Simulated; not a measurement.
# Pd2Ir4, HSE06: a self-consistent calculation at fixed positions

Program: an electronic-structure code (development build), plane waves with its own PAW datasets. The cell is a known structure type with other elements put in, at an estimated volume. It was generated, and needn't be a real material.

## Input

Lengths are in Å, energies in eV and positions fractional. Keys for the starting density, mixing and convergence are left out.

```yaml
crystal:
  lattice:
    - [5.08382333, 0.0, 0.0]
    - [0.0, 5.08382333, 0.0]
    - [0.0, 0.0, 3.51022081]
  atoms:
    - { symbol: Pd, position: [0.0, 0.0, 0.0], spin: 1.0 }
    - { symbol: Pd, position: [0.5, 0.5, 0.5], spin: 1.0 }
    - { symbol: Ir, position: [0.3053, 0.3053, 0.0], spin: 1.0 }
    - { symbol: Ir, position: [0.1947, 0.8053, 0.5], spin: 1.0 }
    - { symbol: Ir, position: [0.6947, 0.6947, 0.0], spin: 1.0 }
    - { symbol: Ir, position: [0.8053, 0.1947, 0.5], spin: 1.0 }
kpoints:
  mp_grid: { grid: [4, 4, 5], shift: [0, 0, 0] }
magnetization:
  spin_polarized: true
scf:
  occupations: { method: fermi_dirac, width: 0.0192 }
hamiltonian:
  pseudopotentials: { kind: paw }
  xc: hse06
basis:
  ecutwfc: 420
```

## Result

- Free energy: -61679.1027 eV per cell, -10279.8505 eV per atom (its zero depends on the PAW datasets)
- Energy extrapolated to zero smearing: -61679.1021 eV per cell
- Valence electrons: 104
- k-points at the start of the run: 18
- Spin: collinear
- Total spin moment of the cell: about 3.8 μB

Electrons near each atom are the smooth valence density's integral over a sphere (radii in Å: Pd 1.40, Ir 1.40). The spheres may overlap, only waves up to 11 Å⁻¹ are summed, and the values aren't ionic charges. The spin moments are the program's own, from other spheres that don't overlap.

| Atom | Electrons | Spin moment, μB |
|---|---|---|
| Pd 1 | 19.38 | 0.31 |
| Pd 2 | 19.38 | 0.31 |
| Ir 3 | 16.54 | 0.64 |
| Ir 4 | 16.54 | 0.64 |
| Ir 5 | 16.54 | 0.64 |
| Ir 6 | 16.54 | 0.64 |

Long-wave Fourier components of the smooth valence density, as its integral over the cell times exp(-iG·r), in electrons:

| h k l | d, Å | Re | Im |
|---|---|---|---|
| 1 1 0 | 3.595 | 31.4 | 0.00 |
| 1 -1 0 | 3.595 | 31.4 | 0.00 |
| 0 1 1 | 2.889 | 9.38 | 0.00 |
| 0 1 -1 | 2.889 | 9.38 | 0.00 |
| 1 0 1 | 2.889 | 9.38 | 0.00 |
| 1 0 -1 | 2.889 | 9.38 | 0.00 |
| 0 2 0 | 2.542 | -5.37 | 0.00 |
| 2 0 0 | 2.542 | -5.37 | 0.00 |
| 1 1 1 | 2.511 | -28.7 | 0.00 |
| 1 1 -1 | 2.511 | -28.7 | 0.00 |
| 1 -1 1 | 2.511 | 28.7 | 0.00 |
| 1 -1 -1 | 2.511 | 28.7 | 0.00 |
| 1 2 0 | 2.274 | 17.2 | 0.00 |
| 1 -2 0 | 2.274 | -17.2 | 0.00 |

This state isn't known to be the ground state.
